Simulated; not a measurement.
# Ni4Tl2S4, PBE: a self-consistent calculation at fixed positions

Program: an electronic-structure code (development build), plane waves with its own PAW datasets. The cell is a crystal's, with a point defect. It was generated, and needn't be a real material.

## Input

Lengths are in Å, energies in eV and positions fractional. Keys for the starting density, mixing and convergence are left out.

```yaml
crystal:
  lattice:
    - [-0.251362, 7.544284, 0.1119]
    - [3.507582, -0.125681, 0.092696]
    - [1.534869, 1.729022, -6.266676]
  atoms:
    - { symbol: Ni, position: [0.364378, 0.266552, 0.516382] }
    - { symbol: Ni, position: [0.87549, 0.280822, 0.474868] }
    - { symbol: Tl, position: [0.139737, 0.754605, 0.509225] }
    - { symbol: Ni, position: [0.643049, 0.788276, 0.498324] }
    - { symbol: S, position: [0.170335, 0.38456, 0.281328] }
    - { symbol: S, position: [0.681178, 0.345142, 0.291566] }
    - { symbol: S, position: [0.3438, 0.653969, 0.705605] }
    - { symbol: S, position: [0.803557, 0.637963, 0.719655] }
    - { symbol: Tl, position: [0.98843, 0.011258, 0.996835] }
    - { symbol: Ni, position: [0.490922, 0.982558, 0.010007] }
kpoints:
  mp_grid: { grid: [3, 5, 3], shift: [0.0, 0.0, 0.0] }
magnetization:
  spin_polarized: false
scf:
  occupations: { method: fermi_dirac }
  lower_state_search: "off"
hamiltonian:
  pseudopotentials: { kind: paw }
  xc: pbe
basis:
  ecutwfc: 420
```

## Result

- Free energy: -49849.7743 eV per cell, -4984.9774 eV per atom (its zero depends on the PAW datasets)
- Energy extrapolated to zero smearing: -49849.5875 eV per cell
- Valence electrons: 122
- k-points at the start of the run: 23
- Spin: not polarised

Electrons near each atom are the smooth valence density's integral over a sphere (radii in Å: Ni 1.38, Tl 1.40, S 1.32). The spheres may overlap, only waves up to 11 Å⁻¹ are summed, and the values aren't ionic charges.

| Atom | Electrons |
|---|---|
| Ni 1 | 18.40 |
| Ni 2 | 18.27 |
| Tl 3 | 12.12 |
| Ni 4 | 18.29 |
| S 5 | 5.79 |
| S 6 | 5.61 |
| S 7 | 5.83 |
| S 8 | 5.51 |
| Tl 9 | 11.22 |
| Ni 10 | 16.86 |

Long-wave Fourier components of the smooth valence density, as its integral over the cell times exp(-iG·r), in electrons:

| h k l | d, Å | Re | Im |
|---|---|---|---|
| 1 0 0 | 7.280 | -8.90 | 4.37 |
| 0 0 1 | 6.332 | -37.8 | -1.29 |
| 1 0 1 | 5.530 | 0.52 | -6.68 |
| 1 0 -1 | 4.267 | -5.68 | -2.22 |
| 2 0 0 | 3.640 | 7.95 | 9.63 |
| 2 0 1 | 3.576 | 21.9 | -4.93 |
| 0 1 0 | 3.418 | 13.5 | -5.43 |
| 0 1 1 | 3.327 | 14.0 | 7.32 |
| 1 -1 0 | 3.249 | -4.20 | 8.39 |
| 1 0 2 | 3.221 | -16.8 | 10.5 |
| 0 0 2 | 3.166 | 59.1 | -0.59 |
| 1 1 1 | 3.046 | -0.10 | -0.13 |
| 1 -1 -1 | 3.007 | -12.3 | -9.04 |
| 1 1 0 | 2.960 | -14.9 | -5.44 |

This state isn't known to be the ground state.
